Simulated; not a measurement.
# Cl2Te6Rb2Sb2, RPBE with spin-orbit coupling: a self-consistent calculation at fixed positions

Program: an electronic-structure code (development build), plane waves with its own PAW datasets. The cell is a known structure type with other elements put in, at an estimated volume. It was generated, and needn't be a real material.

## Input

Lengths are in Å, energies in eV and positions fractional. Keys for the starting density, mixing and convergence are left out.

```yaml
crystal:
  lattice:
    - [8.814154, 0.0, 0.0]
    - [-1.201043, 4.93435, 0.0]
    - [-3.471075, -2.751991, 9.152676]
  atoms:
    - { symbol: Cl, position: [0.7687, 0.4343, 0.0704] }
    - { symbol: Cl, position: [0.2313, 0.5657, 0.9296] }
    - { symbol: Te, position: [0.435, 0.403, 0.32] }
    - { symbol: Te, position: [0.565, 0.597, 0.68] }
    - { symbol: Rb, position: [0.6864, 0.0097, 0.3447] }
    - { symbol: Rb, position: [0.3136, 0.9903, 0.6553] }
    - { symbol: Sb, position: [0.1626, 0.3091, 0.2099] }
    - { symbol: Sb, position: [0.8374, 0.6909, 0.7901] }
    - { symbol: Te, position: [0.125, 0.306, 0.415] }
    - { symbol: Te, position: [0.875, 0.694, 0.585] }
    - { symbol: Te, position: [0.236, 0.764, 0.301] }
    - { symbol: Te, position: [0.764, 0.236, 0.699] }
kpoints:
  mp_grid: { grid: [3, 4, 2], shift: [0.5, 0.0, 0.5] }
magnetization:
  noncollinear: true
  spin_orbit: true
scf:
  occupations: { method: cold, width: 0.1421 }
hamiltonian:
  pseudopotentials: { kind: paw_fr }
  xc: rpbe
basis:
  ecutwfc: 420
```

## Result

- Free energy: -63635.7003 eV per cell, -5302.9750 eV per atom (its zero depends on the PAW datasets)
- Energy extrapolated to zero smearing: -63635.6964 eV per cell
- Valence electrons: 158
- k-points at the start of the run: 12
- Spin: spinor wavefunctions, with every site's spin moment under 0.01 μB

Electrons near each atom are the smooth valence density's integral over a sphere (radii in Å: Cl 1.28, Te 1.40, Rb 1.40, Sb 1.40). The spheres may overlap, only waves up to 11 Å⁻¹ are summed, and the values aren't ionic charges.

| Atom | Electrons |
|---|---|
| Cl 1 | 6.14 |
| Cl 2 | 6.14 |
| Te 3 | 14.64 |
| Te 4 | 14.64 |
| Rb 5 | 7.52 |
| Rb 6 | 7.52 |
| Sb 7 | 14.43 |
| Sb 8 | 14.43 |
| Te 9 | 14.56 |
| Te 10 | 14.56 |
| Te 11 | 14.60 |
| Te 12 | 14.60 |

Long-wave Fourier components of the smooth valence density, as its integral over the cell times exp(-iG·r), in electrons:

| h k l | d, Å | Re | Im |
|---|---|---|---|
| 0 0 1 | 9.153 | -37.7 | 0.00 |
| 1 0 0 | 7.840 | 6.11 | 0.00 |
| 1 0 -1 | 7.672 | 54.4 | 0.00 |
| 1 0 1 | 5.037 | -47.1 | 0.00 |
| 1 0 -2 | 4.904 | -13.2 | 0.00 |
| 0 1 -1 | 4.800 | 22.5 | 0.00 |
| 1 -1 0 | 4.789 | 13.8 | 0.00 |
| 0 1 0 | 4.725 | -33.1 | 0.00 |
| 0 0 2 | 4.576 | -41.2 | 0.00 |
| 1 -1 1 | 4.326 | 15.4 | 0.00 |
| 2 0 -1 | 4.280 | 19.0 | 0.00 |
| 1 -1 -1 | 4.165 | -34.0 | 0.00 |
| 2 0 0 | 3.920 | -33.6 | 0.00 |
| 0 1 -2 | 3.895 | 0.40 | 0.00 |

This state isn't known to be the ground state.
